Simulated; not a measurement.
# La6Ge10, a composed functional: a self-consistent calculation at fixed positions

Program: an electronic-structure code (development build), plane waves with its own PAW datasets. The cell is a known structure type with other elements put in, at an estimated volume. It was generated, and needn't be a real material.

## Input

Lengths are in Å, energies in eV and positions fractional. Keys for the starting density, mixing and convergence are left out.

```yaml
crystal:
  lattice:
    - [-5.91735, 0.0, 0.0]
    - [2.958675, 0.0, 7.050919]
    - [2.958675, 8.876946, 0.0]
  atoms:
    - { symbol: La, position: [0.99981, 0.99962, 0.0] }
    - { symbol: La, position: [0.24981, 0.49962, 0.5] }
    - { symbol: La, position: [0.57782, 0.51308, 0.16358] }
    - { symbol: La, position: [0.93526, 0.51308, 0.83642] }
    - { symbol: La, position: [0.34884, 0.01308, 0.66358] }
    - { symbol: La, position: [0.66424, 0.01308, 0.33642] }
    - { symbol: Ge, position: [0.44752, 0.89504, 0.0] }
    - { symbol: Ge, position: [0.69752, 0.39504, 0.5] }
    - { symbol: Ge, position: [0.92233, 0.31176, 0.13536] }
    - { symbol: Ge, position: [0.38943, 0.31176, 0.86464] }
    - { symbol: Ge, position: [0.77479, 0.81176, 0.63536] }
    - { symbol: Ge, position: [0.03697, 0.81176, 0.36464] }
    - { symbol: Ge, position: [0.17925, 0.67344, 0.17394] }
    - { symbol: Ge, position: [0.49419, 0.67344, 0.82606] }
    - { symbol: Ge, position: [0.91813, 0.17344, 0.67394] }
    - { symbol: Ge, position: [0.25531, 0.17344, 0.32606] }
kpoints:
  mp_grid: { grid: [4, 3, 2], shift: [0.0, 0.0, 0.5] }
magnetization:
  spin_polarized: false
scf:
  occupations: { method: cold, width: 0.1773 }
  lower_state_search: "off"
hamiltonian:
  pseudopotentials: { kind: paw }
  xc: { exchange: rpbe, correlation: pbe }
basis:
  ecutwfc: 420
```

## Result

- Free energy: -80576.4765 eV per cell, -5036.0298 eV per atom (its zero depends on the PAW datasets)
- Energy extrapolated to zero smearing: -80576.4737 eV per cell
- Valence electrons: 206
- k-points at the start of the run: 12
- Spin: not polarised

Electrons near each atom are the smooth valence density's integral over a sphere (radii in Å: La 1.40, Ge 1.40). The spheres may overlap, only waves up to 11 Å⁻¹ are summed, and the values aren't ionic charges.

| Atom | Electrons |
|---|---|
| La 1 | 8.31 |
| La 2 | 8.31 |
| La 3 | 8.32 |
| La 4 | 8.32 |
| La 5 | 8.32 |
| La 6 | 8.32 |
| Ge 7 | 12.99 |
| Ge 8 | 12.99 |
| Ge 9 | 12.98 |
| Ge 10 | 12.98 |
| Ge 11 | 12.98 |
| Ge 12 | 12.98 |
| Ge 13 | 13.10 |
| Ge 14 | 13.10 |
| Ge 15 | 13.10 |
| Ge 16 | 13.10 |

Long-wave Fourier components of the smooth valence density, as its integral over the cell times exp(-iG·r), in electrons:

| h k l | d, Å | Re | Im |
|---|---|---|---|
| 0 1 1 | 5.521 | -3.76 | 6.42 |
| 0 1 -1 | 5.521 | -3.75 | 6.42 |
| 1 0 0 | 5.216 | 2.48 | -3.52 |
| 1 0 -1 | 5.216 | 3.52 | 2.49 |
| 1 -1 0 | 5.216 | 2.49 | 3.52 |
| 1 -1 -1 | 5.216 | 3.52 | -2.49 |
| 0 0 2 | 4.439 | -8.62 | 0.00 |
| 1 0 1 | 4.011 | -27.3 | -31.6 |
| 1 0 -2 | 4.011 | -31.6 | 27.3 |
| 1 -1 1 | 4.011 | -27.3 | 31.6 |
| 1 -1 -2 | 4.011 | -31.6 | -27.3 |
| 1 1 0 | 3.604 | 7.97 | -10.7 |
| 1 1 -1 | 3.604 | -10.7 | -7.98 |
| 1 -2 0 | 3.604 | 7.98 | 10.7 |

This state isn't known to be the ground state.
